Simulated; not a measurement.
# Pd5Sr, HSE06: a self-consistent calculation at fixed positions

Program: an electronic-structure code (development build), plane waves with its own PAW datasets. The cell is a known structure type with other elements put in, at an estimated volume. It was generated, and needn't be a real material.

## Input

Lengths are in Å, energies in eV and positions fractional. Keys for the starting density, mixing and convergence are left out.

```yaml
crystal:
  lattice:
    - [5.336144, 0.0, 0.0]
    - [-2.668072, 4.621236, 0.0]
    - [0.0, 0.0, 4.115961]
  atoms:
    - { symbol: Pd, position: [0.3333, 0.6667, 0.0], spin: 1.0 }
    - { symbol: Pd, position: [0.6666, 0.3333, 0.0], spin: 1.0 }
    - { symbol: Sr, position: [0.0, 0.0, 0.0] }
    - { symbol: Pd, position: [0.5, 0.0, 0.5], spin: 1.0 }
    - { symbol: Pd, position: [0.5, 0.5, 0.5], spin: 1.0 }
    - { symbol: Pd, position: [0.0, 0.5, 0.5], spin: 1.0 }
kpoints:
  mp_grid: { grid: [2, 2, 3], shift: [0, 0, 0] }
magnetization:
  spin_polarized: true
scf:
  occupations: { method: methfessel_paxton, width: 0.1013 }
hamiltonian:
  pseudopotentials: { kind: paw }
  xc: hse06
basis:
  ecutwfc: 420
```

## Result

The hybrid ran on the mesh above. Its free energy and density were then corrected to a 4×4×5 mesh, by adding the change that a PBE run showed between the two meshes.

- Free energy: -38425.0548 eV per cell, -6404.1758 eV per atom (its zero depends on the PAW datasets)
- Valence electrons: 100
- k-points at the start of the run: 6
- Spin: collinear
- Total spin moment of the cell: about 1.0 μB

Electrons near each atom are the smooth valence density's integral over a sphere (radii in Å: Pd 1.40, Sr 1.40). The spheres may overlap, only waves up to 11 Å⁻¹ are summed, and the values aren't ionic charges. The spin moments are the program's own, from other spheres that don't overlap.

| Atom | Electrons | Spin moment, μB |
|---|---|---|
| Pd 1 | 17.60 | 0.13 |
| Pd 2 | 17.60 | 0.13 |
| Sr 3 | 8.10 | -0.01 |
| Pd 4 | 17.57 | 0.29 |
| Pd 5 | 17.58 | 0.28 |
| Pd 6 | 17.58 | 0.28 |

Long-wave Fourier components of the smooth valence density, as its integral over the cell times exp(-iG·r), in electrons:

| h k l | d, Å | Re | Im |
|---|---|---|---|
| 1 0 0 | 4.621 | -22.9 | 0.00 |
| 1 -1 0 | 4.621 | -22.9 | 0.00 |
| 0 1 0 | 4.621 | -22.9 | 0.00 |
| 0 0 1 | 4.116 | -7.80 | 0.00 |
| 1 0 1 | 3.074 | 4.74 | 0.00 |
| 1 0 -1 | 3.074 | 4.74 | 0.00 |
| 1 -1 1 | 3.074 | 4.74 | 0.00 |
| 1 -1 -1 | 3.074 | 4.74 | 0.00 |
| 0 1 1 | 3.074 | 4.75 | 0.00 |
| 0 1 -1 | 3.074 | 4.75 | 0.00 |
| 2 -1 0 | 2.668 | 14.3 | 0.01 |
| 1 1 0 | 2.668 | 14.3 | 0.01 |
| 1 -2 0 | 2.668 | 14.3 | 0.01 |
| 2 0 0 | 2.311 | 21.1 | -0.01 |

This state isn't known to be the ground state.
